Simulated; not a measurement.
# Fe2C2O6, r2SCAN: a self-consistent calculation at fixed positions

Program: an electronic-structure code (development build), plane waves with its own PAW datasets. The cell matches entry 9016499 of the Crystallography Open Database, at 1.042 times its volume per atom.

## Input

Lengths are in Å, energies in eV and positions fractional. Keys for the starting density, mixing and convergence are left out.

```yaml
crystal:
  lattice:
    - [2.21637396, 1.27962644, 4.2989138]
    - [-2.21637396, 1.27962644, 4.2989138]
    - [0.0, -2.55925289, 4.2989138]
  atoms:
    - { symbol: Fe, position: [0.0, 0.0, 0.0] }
    - { symbol: Fe, position: [0.5, 0.5, 0.5] }
    - { symbol: C, position: [0.25, 0.25, 0.25] }
    - { symbol: C, position: [0.75, 0.75, 0.75] }
    - { symbol: O, position: [0.5392, 0.9608, 0.25] }
    - { symbol: O, position: [0.25, 0.5392, 0.9608] }
    - { symbol: O, position: [0.9608, 0.25, 0.5392] }
    - { symbol: O, position: [0.4608, 0.0392, 0.75] }
    - { symbol: O, position: [0.75, 0.4608, 0.0392] }
    - { symbol: O, position: [0.0392, 0.75, 0.4608] }
kpoints:
  mp_grid: { grid: [5, 5, 5], shift: [0.5, 0.5, 0.5] }
magnetization:
  spin_polarized: false
scf:
  occupations: { method: fermi_dirac }
  lower_state_search: "off"
hamiltonian:
  pseudopotentials: { kind: paw }
  xc: r2scan
total_charge: 2
basis:
  ecutwfc: 500
```

## Result

- Free energy: -12907.9543 eV per cell, -1290.7954 eV per atom (its zero depends on the PAW datasets)
- Energy extrapolated to zero smearing: -12907.8362 eV per cell
- Valence electrons: 74
- k-points at the start of the run: 19
- Spin: not polarised

Electrons near each atom are the smooth valence density's integral over a sphere (radii in Å: Fe 1.40, C 1.06, O 0.95). The spheres may overlap, only waves up to 11 Å⁻¹ are summed, and the values aren't ionic charges.

| Atom | Electrons |
|---|---|
| Fe 1 | 16.60 |
| Fe 2 | 16.60 |
| C 3 | 5.87 |
| C 4 | 5.87 |
| O 5 | 5.99 |
| O 6 | 5.99 |
| O 7 | 5.99 |
| O 8 | 5.99 |
| O 9 | 5.99 |
| O 10 | 5.99 |

Long-wave Fourier components of the smooth valence density, as its integral over the cell times exp(-iG·r), in electrons:

| h k l | d, Å | Re | Im |
|---|---|---|---|
| 1 0 1 | 3.299 | 14.5 | 0.00 |
| 0 1 1 | 3.299 | 14.5 | 0.00 |
| 1 1 0 | 3.299 | 14.5 | 0.00 |
| 1 1 2 | 2.469 | 26.8 | 0.00 |
| 1 2 1 | 2.469 | 26.8 | 0.00 |
| 2 1 1 | 2.469 | 26.8 | 0.00 |
| 0 1 -1 | 2.216 | 11.5 | 0.00 |
| 1 0 -1 | 2.216 | 11.5 | 0.00 |
| 1 -1 0 | 2.216 | 11.5 | 0.00 |
| 2 2 2 | 2.150 | -4.40 | 0.00 |
| 0 1 2 | 1.970 | -14.3 | 0.00 |
| 1 0 2 | 1.970 | 14.3 | 0.00 |
| 0 2 1 | 1.970 | 14.3 | 0.00 |
| 1 2 0 | 1.970 | -14.3 | 0.00 |

This state isn't known to be the ground state.
